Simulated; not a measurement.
# GePbSc3, PBE: a self-consistent calculation at fixed positions

Program: an electronic-structure code (development build), plane waves with its own PAW datasets. The cell is a known structure type with other elements put in, at an estimated volume. It was generated, and needn't be a real material.

## Input

Lengths are in Å, energies in eV and positions fractional. Keys for the starting density, mixing and convergence are left out.

```yaml
crystal:
  lattice:
    - [4.843542, 0.0, 0.0]
    - [0.0, 4.843542, 0.0]
    - [0.0, 0.0, 4.843542]
  atoms:
    - { symbol: Ge, position: [0.5, 0.5, 0.5] }
    - { symbol: Pb, position: [0.0, 0.0, 0.0] }
    - { symbol: Sc, position: [0.0, 0.5, 0.5] }
    - { symbol: Sc, position: [0.5, 0.0, 0.5] }
    - { symbol: Sc, position: [0.5, 0.5, 0.0] }
kpoints:
  mp_grid: { grid: [4, 4, 4], shift: [0.5, 0.5, 0.5] }
magnetization:
  spin_polarized: false
scf:
  occupations: { method: methfessel_paxton, width: 0.0664 }
  lower_state_search: "off"
hamiltonian:
  pseudopotentials: { kind: paw }
  xc: pbe
basis:
  ecutwfc: 420
```

## Result

- Free energy: -22610.1940 eV per cell, -4522.0388 eV per atom (its zero depends on the PAW datasets)
- Energy extrapolated to zero smearing: -22610.1926 eV per cell
- Valence electrons: 61
- k-points at the start of the run: 4
- Spin: not polarised

Electrons near each atom are the smooth valence density's integral over a sphere (radii in Å: Ge 1.40, Pb 1.40, Sc 1.40). The spheres may overlap, only waves up to 11 Å⁻¹ are summed, and the values aren't ionic charges.

| Atom | Electrons |
|---|---|
| Ge 1 | 13.80 |
| Pb 2 | 12.05 |
| Sc 3 | 9.69 |
| Sc 4 | 9.69 |
| Sc 5 | 9.69 |

Long-wave Fourier components of the smooth valence density, as its integral over the cell times exp(-iG·r), in electrons:

| h k l | d, Å | Re | Im |
|---|---|---|---|
| 0 0 1 | 4.843 | -9.88 | 0.00 |
| 0 1 0 | 4.843 | -9.88 | 0.00 |
| 1 0 0 | 4.843 | -9.88 | 0.00 |
| 0 1 1 | 3.425 | 12.1 | 0.00 |
| 0 1 -1 | 3.425 | 12.1 | 0.00 |
| 1 0 1 | 3.425 | 12.1 | 0.00 |
| 1 0 -1 | 3.425 | 12.1 | 0.00 |
| 1 1 0 | 3.425 | 12.1 | 0.00 |
| 1 -1 0 | 3.425 | 12.1 | 0.00 |
| 1 1 1 | 2.796 | 15.4 | 0.00 |
| 1 1 -1 | 2.796 | 15.4 | 0.00 |
| 1 -1 1 | 2.796 | 15.4 | 0.00 |
| 1 -1 -1 | 2.796 | 15.4 | 0.00 |
| 0 0 2 | 2.422 | 29.6 | 0.00 |

This state isn't known to be the ground state.
